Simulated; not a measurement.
# Dy2F2O2, r2SCAN: a self-consistent calculation at fixed positions

Program: an electronic-structure code (development build), plane waves with its own PAW datasets. The cell is a known structure type with other elements put in, at an estimated volume. It was generated, and needn't be a real material.

## Input

Lengths are in Å, energies in eV and positions fractional. Keys for the starting density, mixing and convergence are left out.

```yaml
crystal:
  lattice:
    - [3.81793975, 0.0, 0.0]
    - [-1.90896937, 3.30643424, 0.0]
    - [-1.90896937, 1.10214441, 6.33139454]
  atoms:
    - { symbol: Dy, position: [0.2412, 0.7588, 0.7236] }
    - { symbol: Dy, position: [0.7588, 0.2412, 0.2764] }
    - { symbol: F, position: [0.372, 0.628, 0.116] }
    - { symbol: F, position: [0.628, 0.372, 0.884] }
    - { symbol: O, position: [0.117, 0.883, 0.351] }
    - { symbol: O, position: [0.883, 0.117, 0.649] }
kpoints:
  mp_grid: { grid: [6, 6, 3], shift: [0.0, 0.0, 0.5] }
magnetization:
  spin_polarized: false
scf:
  occupations: { method: methfessel_paxton, width: 0.0892 }
  lower_state_search: standard
hamiltonian:
  pseudopotentials: { kind: paw }
  xc: r2scan
basis:
  ecutwfc: 500
```

## Result

- Free energy: -23995.9449 eV per cell, -3999.3241 eV per atom (its zero depends on the PAW datasets)
- Energy extrapolated to zero smearing: -23995.9373 eV per cell
- Valence electrons: 66
- k-points at the start of the run: 34
- Spin: not polarised

Electrons near each atom are the smooth valence density's integral over a sphere (radii in Å: Dy 1.40, F 0.96, O 0.95). The spheres may overlap, only waves up to 11 Å⁻¹ are summed, and the values aren't ionic charges.

| Atom | Electrons |
|---|---|
| Dy 1 | 17.84 |
| Dy 2 | 17.84 |
| F 3 | 6.77 |
| F 4 | 6.77 |
| O 5 | 5.76 |
| O 6 | 5.76 |

Long-wave Fourier components of the smooth valence density, as its integral over the cell times exp(-iG·r), in electrons:

| h k l | d, Å | Re | Im |
|---|---|---|---|
| 0 0 1 | 6.331 | -2.63 | 0.00 |
| 0 1 0 | 3.257 | 0.73 | 0.00 |
| 1 0 0 | 3.257 | 0.73 | 0.00 |
| 1 -1 -1 | 3.257 | 0.73 | 0.00 |
| 0 0 2 | 3.166 | -26.2 | 0.00 |
| 0 1 1 | 3.123 | -25.2 | 0.00 |
| 1 0 -1 | 3.123 | -25.2 | 0.00 |
| 1 -1 0 | 3.123 | -25.2 | 0.00 |
| 0 1 -1 | 2.713 | 3.94 | 0.00 |
| 1 0 1 | 2.713 | 3.94 | 0.00 |
| 1 -1 -2 | 2.713 | 3.94 | 0.00 |
| 0 1 2 | 2.494 | 5.40 | 0.00 |
| 1 0 -2 | 2.494 | 5.40 | 0.00 |
| 1 -1 1 | 2.494 | 5.40 | 0.00 |

This state isn't known to be the ground state.
